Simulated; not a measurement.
# O4Er2Rb2, PBEsol with spin-orbit coupling: a self-consistent calculation at fixed positions

Program: an electronic-structure code (development build), plane waves with its own PAW datasets. The cell matches entry 1528050 of the Crystallography Open Database, at 0.977 times its volume per atom.

## Input

Lengths are in Å, energies in eV and positions fractional. Keys for the starting density, mixing and convergence are left out.

```yaml
crystal:
  lattice:
    - [1.711557, 2.964505, 0.0]
    - [5.134669, -2.964505, 0.0]
    - [-1.711556, 0.988168, 6.416273]
  atoms:
    - { symbol: O, position: [0.0, 0.223, 0.669] }
    - { symbol: O, position: [0.5, 0.723, 0.669] }
    - { symbol: O, position: [0.0, 0.777, 0.331] }
    - { symbol: O, position: [0.5, 0.277, 0.331] }
    - { symbol: Er, position: [0.0, 0.5, 0.5], spin: 3, spin_axis: [0.5, 0.86603, 0.0] }
    - { symbol: Er, position: [0.5, 0.0, 0.5], spin: 3, spin_axis: [0.5, 0.86603, 0.0] }
    - { symbol: Rb, position: [0.0, 0.0, 0.0] }
    - { symbol: Rb, position: [0.5, 0.5, 0.0] }
kpoints:
  mp_grid: { grid: [5, 3, 3], shift: [0.0, 0.5, 0.5] }
magnetization:
  noncollinear: true
  spin_orbit: true
scf:
  occupations: { method: fermi_dirac }
hamiltonian:
  pseudopotentials: { kind: paw_fr }
  xc: pbesol
basis:
  ecutwfc: 420
```

## Result

- Free energy: -32663.7163 eV per cell, -4082.9645 eV per atom (its zero depends on the PAW datasets)
- Energy extrapolated to zero smearing: -32663.6488 eV per cell
- Valence electrons: 86
- k-points at the start of the run: 23
- Spin: spinor wavefunctions
- Total spin moment of the cell: about (2.7, 4.7, 0.0) μB

Electrons near each atom are the smooth valence density's integral over a sphere (radii in Å: O 0.95, Er 1.40, Rb 1.40). The spheres may overlap, only waves up to 11 Å⁻¹ are summed, and the values aren't ionic charges. The spin moments are the program's own, under a smooth weight round each atom that overlaps its neighbours', so an atom can show some of a neighbour's spin and they needn't add up to the total.

| Atom | Electrons | Spin moment (x, y, z), μB |
|---|---|---|
| O 1 | 5.67 | 0.06, 0.10, 0.00 |
| O 2 | 5.67 | 0.06, 0.10, 0.00 |
| O 3 | 5.67 | 0.06, 0.10, 0.00 |
| O 4 | 5.67 | 0.06, 0.10, 0.00 |
| Er 5 | 20.17 | 1.26, 2.19, 0.00 |
| Er 6 | 20.17 | 1.26, 2.19, 0.00 |
| Rb 7 | 7.53 | 0.00, 0.00, 0.00 |
| Rb 8 | 7.53 | 0.00, 0.00, 0.00 |

Long-wave Fourier components of the smooth valence density, as its integral over the cell times exp(-iG·r), in electrons:

| h k l | d, Å | Re | Im |
|---|---|---|---|
| 0 0 1 | 6.416 | -35.9 | 0.00 |
| 0 0 2 | 3.208 | 29.0 | 0.00 |
| 1 -1 0 | 2.930 | -17.2 | 0.00 |
| 1 1 0 | 2.930 | -17.2 | 0.00 |
| 0 2 -1 | 2.930 | -17.2 | 0.00 |
| 1 -1 1 | 2.833 | 18.9 | 0.00 |
| 1 1 -1 | 2.833 | 18.9 | 0.00 |
| 0 2 0 | 2.833 | 18.9 | 0.00 |
| 1 -1 -1 | 2.524 | 44.4 | 0.00 |
| 1 1 1 | 2.524 | 44.4 | 0.00 |
| 0 2 -2 | 2.524 | 44.4 | 0.00 |
| 1 -1 2 | 2.349 | -7.43 | 0.00 |
| 1 1 -2 | 2.349 | -7.43 | 0.00 |
| 0 2 1 | 2.349 | -7.43 | 0.00 |

This state isn't known to be the ground state. An open f shell has many self-consistent states, and a run often ends in a higher one.
